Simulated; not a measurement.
# Ca2Mo2O8, PBE with spin-orbit coupling: a self-consistent calculation at fixed positions

Program: an electronic-structure code (development build), plane waves with its own PAW datasets. The cell is strained, with displaced atoms. It was generated, and needn't be a real material.

## Input

Lengths are in Å, energies in eV and positions fractional. Keys for the starting density, mixing and convergence are left out.

```yaml
crystal:
  lattice:
    - [-2.60492866, 5.46169052, 2.65046605]
    - [2.46261563, -5.43667952, 2.54212033]
    - [2.76945236, 5.51359466, -2.59498821]
  atoms:
    - { symbol: Ca, position: [0.63138808, 0.25562865, 0.85464319] }
    - { symbol: Ca, position: [0.37936647, 0.73376327, 0.13479169] }
    - { symbol: Mo, position: [0.11117924, 0.23687594, 0.37891628] }
    - { symbol: Mo, position: [0.88345451, 0.76582378, 0.64288533] }
    - { symbol: O, position: [0.17629167, 0.10823002, 0.87416791] }
    - { symbol: O, position: [0.77496558, 0.40009015, 0.55398051] }
    - { symbol: O, position: [0.8154354, 0.87375173, 0.11418145] }
    - { symbol: O, position: [0.26265819, 0.63013254, 0.44236284] }
    - { symbol: O, position: [0.04434881, 0.32184269, 0.71160678] }
    - { symbol: O, position: [0.37913634, 0.16137714, 0.21989814] }
    - { symbol: O, position: [0.97745407, 0.70647408, 0.30214512] }
    - { symbol: O, position: [0.61667685, 0.81121208, 0.76550086] }
kpoints:
  mp_grid: { grid: [4, 5, 4], shift: [0.5, 0.0, 0.5] }
magnetization:
  noncollinear: true
  spin_orbit: true
scf:
  occupations: { method: fermi_dirac }
hamiltonian:
  pseudopotentials: { kind: paw_fr }
  xc: pbe
basis:
  ecutwfc: 420
```

## Result

- Free energy: -18095.4427 eV per cell, -1507.9536 eV per atom (its zero depends on the PAW datasets)
- Energy extrapolated to zero smearing: -18095.4427 eV per cell
- Valence electrons: 96
- k-points at the start of the run: 40
- Spin: spinor wavefunctions, with every site's spin moment under 0.01 μB

Electrons near each atom are the smooth valence density's integral over a sphere (radii in Å: Ca 1.40, Mo 1.40, O 0.95). The spheres may overlap, only waves up to 11 Å⁻¹ are summed, and the values aren't ionic charges.

| Atom | Electrons |
|---|---|
| Ca 1 | 8.50 |
| Ca 2 | 8.55 |
| Mo 3 | 14.16 |
| Mo 4 | 15.20 |
| O 5 | 5.98 |
| O 6 | 6.03 |
| O 7 | 5.85 |
| O 8 | 5.83 |
| O 9 | 5.72 |
| O 10 | 5.65 |
| O 11 | 5.66 |
| O 12 | 5.75 |

Long-wave Fourier components of the smooth valence density, as its integral over the cell times exp(-iG·r), in electrons:

| h k l | d, Å | Re | Im |
|---|---|---|---|
| 1 -1 1 | 5.486 | 2.90 | 0.36 |
| 0 0 1 | 4.775 | -8.27 | 1.58 |
| 1 0 0 | 4.711 | 12.8 | -0.17 |
| 0 1 -1 | 4.673 | 9.42 | 1.04 |
| 1 -1 0 | 4.665 | 8.86 | 0.62 |
| 1 0 -1 | 3.755 | 1.73 | -0.55 |
| 0 1 0 | 3.615 | 1.61 | 1.90 |
| 0 1 -2 | 3.119 | -28.0 | -1.40 |
| 2 -1 0 | 3.079 | 26.1 | -1.00 |
| 1 0 1 | 3.059 | -29.4 | 1.36 |
| 1 -1 2 | 3.040 | -5.40 | 0.94 |
| 2 -1 1 | 3.005 | -5.34 | 1.23 |
| 1 -2 1 | 2.981 | 27.2 | -1.68 |
| 1 -2 2 | 2.975 | -5.58 | 2.38 |

This state isn't known to be the ground state.
